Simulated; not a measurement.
# Pt8Si4, r2SCAN with spin-orbit coupling: a self-consistent calculation at fixed positions

Program: an electronic-structure code (development build), plane waves with its own PAW datasets. The cell is a known structure type with other elements put in, at an estimated volume. It was generated, and needn't be a real material.

## Input

Lengths are in Å, energies in eV and positions fractional. Keys for the starting density, mixing and convergence are left out.

```yaml
crystal:
  lattice:
    - [5.424428, 0.0, 0.0]
    - [0.0, 4.043862, 0.0]
    - [0.0, 0.0, 7.674641]
  atoms:
    - { symbol: Pt, position: [0.958, 0.25, 0.797] }
    - { symbol: Pt, position: [0.542, 0.75, 0.297] }
    - { symbol: Pt, position: [0.458, 0.25, 0.703] }
    - { symbol: Pt, position: [0.042, 0.75, 0.203] }
    - { symbol: Si, position: [0.236, 0.25, 0.386] }
    - { symbol: Si, position: [0.264, 0.75, 0.886] }
    - { symbol: Si, position: [0.736, 0.25, 0.114] }
    - { symbol: Si, position: [0.764, 0.75, 0.614] }
    - { symbol: Pt, position: [0.325, 0.25, 0.063] }
    - { symbol: Pt, position: [0.175, 0.75, 0.563] }
    - { symbol: Pt, position: [0.825, 0.25, 0.437] }
    - { symbol: Pt, position: [0.675, 0.75, 0.937] }
kpoints:
  mp_grid: { grid: [4, 5, 3], shift: [0.0, 0.5, 0.5] }
magnetization:
  noncollinear: true
  spin_orbit: true
scf:
  occupations: { method: methfessel_paxton, width: 0.098 }
hamiltonian:
  pseudopotentials: { kind: paw_fr }
  xc: r2scan
basis:
  ecutwfc: 500
```

## Result

- Free energy: -102655.3500 eV per cell, -8554.6125 eV per atom (its zero depends on the PAW datasets)
- Energy extrapolated to zero smearing: -102655.3503 eV per cell
- Valence electrons: 160
- k-points at the start of the run: 18
- Spin: spinor wavefunctions, with every site's spin moment under 0.01 μB

Electrons near each atom are the smooth valence density's integral over a sphere (radii in Å: Pt 1.40, Si 1.40). The spheres may overlap, only waves up to 11 Å⁻¹ are summed, and the values aren't ionic charges.

| Atom | Electrons |
|---|---|
| Pt 1 | 17.17 |
| Pt 2 | 17.17 |
| Pt 3 | 17.17 |
| Pt 4 | 17.17 |
| Si 5 | 3.96 |
| Si 6 | 3.96 |
| Si 7 | 3.96 |
| Si 8 | 3.96 |
| Pt 9 | 17.42 |
| Pt 10 | 17.42 |
| Pt 11 | 17.42 |
| Pt 12 | 17.42 |

Long-wave Fourier components of the smooth valence density, as the integral over the cell of the density times exp(-iG·r), in electrons:

| h k l | d, Å | Re | Im |
|---|---|---|---|
| 1 0 1 | 4.430 | -8.37 | 0.00 |
| 1 0 -1 | 4.430 | -8.37 | 0.00 |
| 0 0 2 | 3.837 | -5.73 | 0.00 |
| 0 1 1 | 3.578 | 24.5 | 0.00 |
| 0 1 -1 | 3.578 | -24.5 | 0.00 |
| 1 0 2 | 3.133 | -30.6 | 0.00 |
| 1 0 -2 | 3.133 | 30.6 | 0.00 |
| 1 1 1 | 2.986 | -29.2 | 0.00 |
| 1 1 -1 | 2.986 | -29.2 | 0.00 |
| 1 -1 1 | 2.986 | 29.2 | 0.00 |
| 1 -1 -1 | 2.986 | 29.2 | 0.00 |
| 2 0 0 | 2.712 | 8.24 | 0.00 |
| 2 0 1 | 2.557 | -6.64 | 0.00 |
| 2 0 -1 | 2.557 | 6.64 | 0.00 |

This state isn't known to be the ground state.
